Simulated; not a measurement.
# LiF6As, r2SCAN: a self-consistent calculation at fixed positions

Program: an electronic-structure code (development build), plane waves with its own PAW datasets. The cell is a crystal's, with a point defect. It was generated, and needn't be a real material.

## Input

Lengths are in Å, energies in eV and positions fractional. Keys for the starting density, mixing and convergence are left out.

```yaml
crystal:
  lattice:
    - [3.356196, 1.931525, 2.335949]
    - [-3.377921, 1.978946, 2.327382]
    - [0.030205, -3.843189, 2.272797]
  atoms:
    - { symbol: Li, position: [0.510023, 0.486505, 0.492333] }
    - { symbol: F, position: [0.987695, 0.019025, 0.004178] }
    - { symbol: As, position: [0.267222, 0.23923, 0.929422] }
    - { symbol: F, position: [0.919495, 0.259369, 0.23519] }
    - { symbol: F, position: [0.214532, 0.896898, 0.244688] }
    - { symbol: F, position: [0.736168, 0.768761, 0.064171] }
    - { symbol: F, position: [0.061754, 0.743937, 0.767235] }
    - { symbol: F, position: [0.778363, 0.076359, 0.722653] }
kpoints:
  mp_grid: { grid: [4, 4, 4], shift: [0.0, 0.0, 0.0] }
magnetization:
  spin_polarized: false
scf:
  occupations: { method: tetrahedron }
  lower_state_search: "off"
hamiltonian:
  pseudopotentials: { kind: paw }
  xc: r2scan
basis:
  ecutwfc: 500
```

## Result

- Free energy: -9904.9761 eV per cell, -1238.1220 eV per atom (its zero depends on the PAW datasets)
- Valence electrons: 60
- k-points at the start of the run: 36
- Spin: not polarised

Electrons near each atom are the smooth valence density's integral over a sphere (radii in Å: Li 1.40, F 0.96, As 1.40). The spheres may overlap, only waves up to 11 Å⁻¹ are summed, and the values aren't ionic charges.

| Atom | Electrons |
|---|---|
| Li 1 | 2.33 |
| F 2 | 7.23 |
| As 3 | 14.59 |
| F 4 | 6.73 |
| F 5 | 6.68 |
| F 6 | 6.73 |
| F 7 | 6.67 |
| F 8 | 6.70 |

Long-wave Fourier components of the smooth valence density, as its integral over the cell times exp(-iG·r), in electrons:

| h k l | d, Å | Re | Im |
|---|---|---|---|
| 0 1 0 | 4.493 | 15.3 | -5.45 |
| 1 0 0 | 4.470 | 15.7 | -4.17 |
| 0 0 1 | 4.405 | 20.7 | 2.20 |
| 0 1 -1 | 3.373 | 6.07 | -4.48 |
| 1 -1 0 | 3.367 | 13.7 | -0.07 |
| 1 0 -1 | 3.332 | 5.94 | -4.60 |
| 1 1 0 | 3.002 | 3.18 | 1.37 |
| 1 0 1 | 2.974 | 6.60 | -4.78 |
| 0 1 1 | 2.959 | 8.45 | -3.13 |
| 1 1 -1 | 2.693 | 6.84 | 2.77 |
| 1 -1 1 | 2.691 | 16.1 | 2.50 |
| 1 -1 -1 | 2.659 | 14.9 | -3.24 |
| 1 1 1 | 2.312 | -23.7 | -3.46 |
| 0 2 0 | 2.246 | -11.8 | 0.03 |

This state isn't known to be the ground state.
